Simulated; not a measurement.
# La2GaSi3Al2, a composed functional: a self-consistent calculation at fixed positions

Program: an electronic-structure code (development build), plane waves with its own PAW datasets. The cell is a crystal's, with a point defect. It was generated, and needn't be a real material.

## Input

Lengths are in Å, energies in eV and positions fractional. Keys for the starting density, mixing and convergence are left out.

```yaml
crystal:
  lattice:
    - [2.07305, 3.591208, -0.001095]
    - [-2.072913, 3.591129, -0.000312]
    - [-0.002134, -0.002214, 11.305707]
  atoms:
    - { symbol: La, position: [0.013653, 0.990452, 0.191182] }
    - { symbol: La, position: [0.974578, 0.046097, 0.785806] }
    - { symbol: Ga, position: [0.339018, 0.313437, 0.997451] }
    - { symbol: Si, position: [0.722532, 0.679556, 0.998369] }
    - { symbol: Si, position: [0.327758, 0.341802, 0.341279] }
    - { symbol: Si, position: [0.639888, 0.691594, 0.627755] }
    - { symbol: Al, position: [0.342578, 0.325443, 0.594051] }
    - { symbol: Al, position: [0.643503, 0.682424, 0.443556] }
kpoints:
  mp_grid: { grid: [5, 5, 2], shift: [0.0, 0.0, 0.0] }
magnetization:
  spin_polarized: false
scf:
  occupations: { method: fermi_dirac, width: 0.1144 }
  lower_state_search: "off"
hamiltonian:
  pseudopotentials: { kind: paw }
  xc: { exchange: { b88: 0.9, rpbe: 0.1 }, correlation: pbe }
basis:
  ecutwfc: 420
```

## Result

- Free energy: -19336.4470 eV per cell, -2417.0559 eV per atom (its zero depends on the PAW datasets)
- Energy extrapolated to zero smearing: -19336.3843 eV per cell
- Valence electrons: 53
- k-points at the start of the run: 26
- Spin: not polarised

Electrons near each atom are the smooth valence density's integral over a sphere (radii in Å: La 1.40, Ga 1.40, Si 1.40, Al 1.40). The spheres may overlap, only waves up to 11 Å⁻¹ are summed, and the values aren't ionic charges.

| Atom | Electrons |
|---|---|
| La 1 | 8.31 |
| La 2 | 8.30 |
| Ga 3 | 12.41 |
| Si 4 | 3.51 |
| Si 5 | 3.38 |
| Si 6 | 3.92 |
| Al 7 | 2.32 |
| Al 8 | 2.35 |

Long-wave Fourier components of the smooth valence density, as its integral over the cell times exp(-iG·r), in electrons:

| h k l | d, Å | Re | Im |
|---|---|---|---|
| 0 0 1 | 11.306 | 12.9 | 0.78 |
| 0 0 2 | 5.653 | 2.13 | -2.26 |
| 0 0 3 | 3.769 | 6.40 | -0.26 |
| 1 1 0 | 3.591 | 0.75 | 6.35 |
| 1 0 0 | 3.591 | 1.80 | -6.62 |
| 0 1 0 | 3.591 | 3.30 | -8.65 |
| 1 1 -1 | 3.423 | -4.29 | 7.23 |
| 1 0 -1 | 3.423 | 1.84 | -6.75 |
| 0 1 1 | 3.422 | 0.09 | -8.09 |
| 1 1 1 | 3.422 | -0.52 | 7.31 |
| 0 1 -1 | 3.422 | -0.49 | -8.40 |
| 1 0 1 | 3.422 | -3.12 | -7.02 |
| 1 1 -2 | 3.032 | -11.5 | 7.76 |
| 1 0 -2 | 3.032 | -12.6 | -5.55 |

This state isn't known to be the ground state.
